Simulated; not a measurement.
# Ag5, r2SCAN: a self-consistent calculation at fixed positions

Program: an electronic-structure code (development build), plane waves with its own PAW datasets. The cell is a crystal's, with a point defect. It was generated, and needn't be a real material.

## Input

Lengths are in Å, energies in eV and positions fractional. Keys for the starting density, mixing and convergence are left out.

```yaml
crystal:
  lattice:
    - [5.521437, -0.064787, -0.105069]
    - [-2.816826, 4.686202, -0.019135]
    - [-0.086211, -0.067904, 4.395747]
  atoms:
    - { symbol: Ag, position: [0.511396, 0.047558, 0.524878] }
    - { symbol: Ag, position: [0.547288, 0.488882, 0.530489] }
    - { symbol: Ag, position: [0.016239, 0.506261, 0.466586] }
    - { symbol: Ag, position: [0.325799, 0.682077, 0.999095] }
    - { symbol: Ag, position: [0.666278, 0.337333, 0.083855] }
kpoints:
  mp_grid: { grid: [4, 4, 4], shift: [0.0, 0.5, 0.0] }
magnetization:
  spin_polarized: false
scf:
  occupations: { method: fermi_dirac }
  lower_state_search: "off"
hamiltonian:
  pseudopotentials: { kind: paw }
  xc: r2scan
basis:
  ecutwfc: 500
```

## Result

- Free energy: -38015.4245 eV per cell, -7603.0849 eV per atom (its zero depends on the PAW datasets)
- Energy extrapolated to zero smearing: -38015.3996 eV per cell
- Valence electrons: 95
- k-points at the start of the run: 32
- Spin: not polarised

Electrons near each atom are the smooth valence density's integral over a sphere (radii in Å: Ag 1.40). The spheres may overlap, only waves up to 11 Å⁻¹ are summed, and the values aren't ionic charges.

| Atom | Electrons |
|---|---|
| Ag 1 | 18.44 |
| Ag 2 | 18.41 |
| Ag 3 | 18.42 |
| Ag 4 | 18.11 |
| Ag 5 | 18.51 |

Long-wave Fourier components of the smooth valence density, as its integral over the cell times exp(-iG·r), in electrons:

| h k l | d, Å | Re | Im |
|---|---|---|---|
| 1 -1 0 | 4.798 | -34.1 | -9.85 |
| 1 0 0 | 4.695 | -30.4 | 3.78 |
| 0 1 0 | 4.651 | -31.2 | -4.24 |
| 0 0 1 | 4.392 | -16.8 | -5.59 |
| 1 0 -1 | 3.289 | -3.93 | -1.44 |
| 1 -1 -1 | 3.268 | 4.37 | 0.96 |
| 0 1 -1 | 3.245 | 6.93 | 0.92 |
| 1 -1 1 | 3.211 | -4.47 | 13.4 |
| 0 1 1 | 3.144 | -2.83 | 12.1 |
| 1 0 1 | 3.131 | 5.41 | -9.06 |
| 2 -1 0 | 2.759 | 14.3 | 13.7 |
| 1 -2 0 | 2.732 | 14.2 | 2.27 |
| 1 1 0 | 2.675 | 12.2 | 2.39 |
| 2 -2 0 | 2.399 | 19.3 | -5.12 |

This state isn't known to be the ground state.
